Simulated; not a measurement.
# Os4B8, r2SCAN: a self-consistent calculation at fixed positions

Program: an electronic-structure code (development build), plane waves with its own PAW datasets. The cell is disordered. It was generated, and needn't be a real material.

## Input

Lengths are in Å, energies in eV and positions fractional. Keys for the starting density, mixing and convergence are left out.

```yaml
crystal:
  lattice:
    - [4.198894, 0.860555, -0.47355]
    - [0.525999, 5.56429, 0.304015]
    - [-0.118318, -0.983371, 4.81944]
  atoms:
    - { symbol: Os, position: [0.605475, 0.798021, 0.931098] }
    - { symbol: Os, position: [0.638058, 0.242327, 0.049971] }
    - { symbol: Os, position: [0.198061, 0.220157, 0.31018] }
    - { symbol: Os, position: [0.72948, 0.276905, 0.577478] }
    - { symbol: B, position: [0.743779, 0.556241, 0.324773] }
    - { symbol: B, position: [0.278317, 0.556483, 0.878102] }
    - { symbol: B, position: [0.352964, 0.776713, 0.259513] }
    - { symbol: B, position: [0.350845, 0.636949, 0.560195] }
    - { symbol: B, position: [0.938937, 0.695569, 0.631502] }
    - { symbol: B, position: [0.059619, 0.594695, 0.163239] }
    - { symbol: B, position: [0.220577, 0.120917, 0.784368] }
    - { symbol: B, position: [0.940355, 0.934748, 0.317215] }
kpoints:
  mp_grid: { grid: [5, 4, 4], shift: [0.5, 0.5, 0.0] }
magnetization:
  spin_polarized: false
scf:
  occupations: { method: fermi_dirac }
  lower_state_search: "off"
hamiltonian:
  pseudopotentials: { kind: paw }
  xc: r2scan
basis:
  ecutwfc: 500
```

## Result

- Free energy: -46833.2821 eV per cell, -3902.7735 eV per atom (its zero depends on the PAW datasets)
- Energy extrapolated to zero smearing: -46833.1889 eV per cell
- Valence electrons: 88
- k-points at the start of the run: 40
- Spin: not polarised

Electrons near each atom are the smooth valence density's integral over a sphere (radii in Å: Os 1.40, B 1.15). The spheres may overlap, only waves up to 11 Å⁻¹ are summed, and the values aren't ionic charges.

| Atom | Electrons |
|---|---|
| Os 1 | 15.55 |
| Os 2 | 15.70 |
| Os 3 | 15.48 |
| Os 4 | 15.58 |
| B 5 | 3.57 |
| B 6 | 3.35 |
| B 7 | 3.46 |
| B 8 | 3.37 |
| B 9 | 3.16 |
| B 10 | 3.44 |
| B 11 | 2.81 |
| B 12 | 3.20 |

Long-wave Fourier components of the smooth valence density, as the integral over the cell of the density times exp(-iG·r), in electrons:

| h k l | d, Å | Re | Im |
|---|---|---|---|
| 0 1 0 | 5.337 | 0.47 | -18.1 |
| 0 0 1 | 4.821 | 5.30 | -6.38 |
| 1 0 0 | 4.096 | -11.5 | 12.3 |
| 0 1 -1 | 3.781 | 14.2 | 11.6 |
| 1 1 0 | 3.768 | 1.93 | -3.38 |
| 0 1 1 | 3.404 | -5.43 | 8.39 |
| 1 0 -1 | 3.355 | -2.46 | 11.4 |
| 1 1 -1 | 3.306 | -6.32 | -1.34 |
| 1 0 1 | 2.931 | -21.7 | 0.11 |
| 1 -1 0 | 2.899 | -3.69 | 1.16 |
| 1 1 1 | 2.718 | -6.42 | 8.27 |
| 0 2 0 | 2.669 | -28.7 | -0.74 |
| 1 2 0 | 2.570 | 0.23 | -14.0 |
| 1 -1 -1 | 2.529 | 2.29 | 10.4 |

This state isn't known to be the ground state.
